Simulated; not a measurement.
# K2O2Pt, PBE: a self-consistent calculation at fixed positions

Program: an electronic-structure code (development build), plane waves with its own PAW datasets. The cell is a known structure type with other elements put in, at an estimated volume. It was generated, and needn't be a real material.

## Input

Lengths are in Å, energies in eV and positions fractional. Keys for the starting density, mixing and convergence are left out.

```yaml
crystal:
  lattice:
    - [0.0, 3.551378, 0.0]
    - [5.220606, 0.0, 0.0]
    - [2.610303, 1.775689, -5.458579]
  atoms:
    - { symbol: K, position: [0.32, 0.32, 0.36] }
    - { symbol: K, position: [0.68, 0.68, 0.64] }
    - { symbol: O, position: [0.36, 0.86, 0.28] }
    - { symbol: O, position: [0.64, 0.14, 0.72] }
    - { symbol: Pt, position: [0.0, 0.0, 0.0] }
kpoints:
  mp_grid: { grid: [5, 4, 4], shift: [0.0, 0.0, 0.5] }
magnetization:
  spin_polarized: false
scf:
  occupations: { method: fermi_dirac }
  lower_state_search: "off"
hamiltonian:
  pseudopotentials: { kind: paw }
  xc: pbe
basis:
  ecutwfc: 420
```

## Result

- Free energy: -16732.3998 eV per cell, -3346.4800 eV per atom (its zero depends on the PAW datasets)
- Energy extrapolated to zero smearing: -16732.3963 eV per cell
- Valence electrons: 48
- k-points at the start of the run: 26
- Spin: not polarised

Electrons near each atom are the smooth valence density's integral over a sphere (radii in Å: K 1.40, O 0.95, Pt 1.40). The spheres may overlap, only waves up to 11 Å⁻¹ are summed, and the values aren't ionic charges.

| Atom | Electrons |
|---|---|
| K 1 | 7.90 |
| K 2 | 7.90 |
| O 3 | 5.47 |
| O 4 | 5.47 |
| Pt 5 | 16.56 |

Long-wave Fourier components of the smooth valence density, as its integral over the cell times exp(-iG·r), in electrons:

| h k l | d, Å | Re | Im |
|---|---|---|---|
| 0 0 1 | 5.459 | 3.88 | 0.00 |
| 0 1 0 | 4.710 | 15.6 | 0.00 |
| 0 1 1 | 4.710 | 15.6 | 0.00 |
| 1 0 0 | 3.377 | 1.07 | 0.00 |
| 1 0 1 | 3.377 | 1.07 | 0.00 |
| 0 1 2 | 2.985 | 12.6 | 0.00 |
| 0 1 -1 | 2.985 | 12.6 | 0.00 |
| 1 1 1 | 2.936 | 11.7 | 0.00 |
| 1 -1 0 | 2.936 | 11.7 | 0.00 |
| 0 0 2 | 2.729 | 0.39 | 0.00 |
| 0 2 1 | 2.610 | 25.6 | 0.00 |
| 1 1 0 | 2.586 | 5.31 | 0.00 |
| 1 1 2 | 2.586 | 5.31 | 0.00 |
| 1 -1 1 | 2.586 | 5.31 | 0.00 |

This state isn't known to be the ground state.
